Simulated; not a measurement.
# TmH2, PBE: a self-consistent calculation at fixed positions

Program: an electronic-structure code (development build), plane waves with its own PAW datasets. The system is an isolated atom, molecule or cluster in a periodic box.

## Input

Lengths are in Å, energies in eV and positions fractional. Keys for the starting density, mixing and convergence are left out.

```yaml
crystal:
  lattice:
    - [11.840804, 0.0, 0.0]
    - [0.0, 11.840804, 0.0]
    - [0.0, 0.0, 11.840804]
  atoms:
    - { symbol: Tm, position: [0.5, 0.5, 0.5] }
    - { symbol: H, position: [0.5, 0.5, 0.691533141] }
    - { symbol: H, position: [0.5, 0.5, 0.308466859] }
kpoints:
  mp_grid: { grid: [1, 1, 1], shift: [0.0, 0.0, 0.0] }
magnetization:
  spin_polarized: false
scf:
  occupations: { method: cold, width: 0.0468 }
  lower_state_search: "off"
hamiltonian:
  pseudopotentials: { kind: paw }
  xc: pbe
total_charge: 1
basis:
  ecutwfc: 420
```

## Result

- Free energy: -12934.8586 eV per cell, -4311.6195 eV per atom (its zero depends on the PAW datasets)
- Energy extrapolated to zero smearing: -12934.8576 eV per cell
- Valence electrons: 24
- k-points at the start of the run: 1
- Spin: not polarised

Electrons near each atom are the smooth valence density's integral over a sphere (radii in Å: Tm 1.40, H 0.66). The spheres may overlap, only waves up to 11 Å⁻¹ are summed, and the values aren't ionic charges.

| Atom | Electrons |
|---|---|
| Tm 1 | 20.65 |
| H 2 | 0.53 |
| H 3 | 0.53 |

Long-wave Fourier components of the smooth valence density, as its integral over the cell times exp(-iG·r), in electrons:

| h k l | d, Å | Re | Im |
|---|---|---|---|
| 0 0 1 | 11.841 | -22.0 | 0.00 |
| 0 1 0 | 11.841 | -23.5 | 0.00 |
| 1 0 0 | 11.841 | -23.5 | 0.00 |
| 0 1 1 | 8.373 | 21.5 | 0.00 |
| 0 1 -1 | 8.373 | 21.5 | 0.00 |
| 1 0 1 | 8.373 | 21.5 | 0.00 |
| 1 0 -1 | 8.373 | 21.5 | 0.00 |
| 1 1 0 | 8.373 | 22.9 | 0.00 |
| 1 -1 0 | 8.373 | 22.9 | 0.00 |
| 1 1 1 | 6.836 | -21.1 | 0.00 |
| 1 1 -1 | 6.836 | -21.1 | 0.00 |
| 1 -1 1 | 6.836 | -21.1 | 0.00 |
| 1 -1 -1 | 6.836 | -21.1 | 0.00 |
| 0 0 2 | 5.920 | 18.1 | 0.00 |

This state isn't known to be the ground state.
